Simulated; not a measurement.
# SO2Gd2, r2SCAN: a self-consistent calculation at fixed positions

Program: an electronic-structure code (development build), plane waves with its own PAW datasets. The cell is a known structure type with other elements put in, at an estimated volume. It was generated, and needn't be a real material.

## Input

Lengths are in Å, energies in eV and positions fractional. Keys for the starting density, mixing and convergence are left out.

```yaml
crystal:
  lattice:
    - [3.846174, 0.0, 0.0]
    - [-1.923087, 3.330888, 0.0]
    - [0.0, 0.0, 6.806527]
  atoms:
    - { symbol: S, position: [0.0, 0.0, 0.0] }
    - { symbol: O, position: [0.3333, 0.6667, 0.62] }
    - { symbol: O, position: [0.6667, 0.3333, 0.38] }
    - { symbol: Gd, position: [0.3333, 0.6667, 0.29] }
    - { symbol: Gd, position: [0.6667, 0.3333, 0.71] }
kpoints:
  mp_grid: { grid: [5, 5, 3], shift: [0.0, 0.0, 0.0] }
magnetization:
  spin_polarized: false
scf:
  occupations: { method: fermi_dirac }
hamiltonian:
  pseudopotentials: { kind: paw }
  xc: r2scan
basis:
  ecutwfc: 500
```

## Result

- Free energy: -20729.8087 eV per cell, -4145.9617 eV per atom (its zero depends on the PAW datasets)
- Energy extrapolated to zero smearing: -20729.6282 eV per cell
- Valence electrons: 54
- k-points at the start of the run: 38 (the crystal's symmetry wasn't imposed)
- Spin: not polarised

Electrons near each atom are the smooth valence density's integral over a sphere (radii in Å: S 1.32, O 0.95, Gd 1.40). The spheres may overlap, only waves up to 11 Å⁻¹ are summed, and the values aren't ionic charges.

| Atom | Electrons |
|---|---|
| S 1 | 5.37 |
| O 2 | 5.75 |
| O 3 | 5.75 |
| Gd 4 | 15.85 |
| Gd 5 | 15.85 |

Long-wave Fourier components of the smooth valence density, as its integral over the cell times exp(-iG·r), in electrons:

| h k l | d, Å | Re | Im |
|---|---|---|---|
| 0 0 1 | 6.806 | -11.0 | 0.00 |
| 0 0 2 | 3.403 | -16.3 | 0.00 |
| 0 1 0 | 3.331 | -13.1 | 0.00 |
| 1 0 0 | 3.331 | -13.1 | 0.00 |
| 1 -1 0 | 3.331 | -13.2 | 0.00 |
| 0 1 1 | 2.992 | 20.8 | 0.00 |
| 0 1 -1 | 2.992 | -3.46 | 0.00 |
| 1 0 1 | 2.992 | -3.46 | 0.00 |
| 1 0 -1 | 2.992 | 20.8 | 0.00 |
| 1 -1 1 | 2.992 | 20.8 | 0.00 |
| 1 -1 -1 | 2.992 | -3.43 | 0.00 |
| 0 1 2 | 2.381 | 8.15 | 0.00 |
| 0 1 -2 | 2.381 | 9.01 | 0.00 |
| 1 0 2 | 2.381 | 9.00 | 0.00 |

This state isn't known to be the ground state.
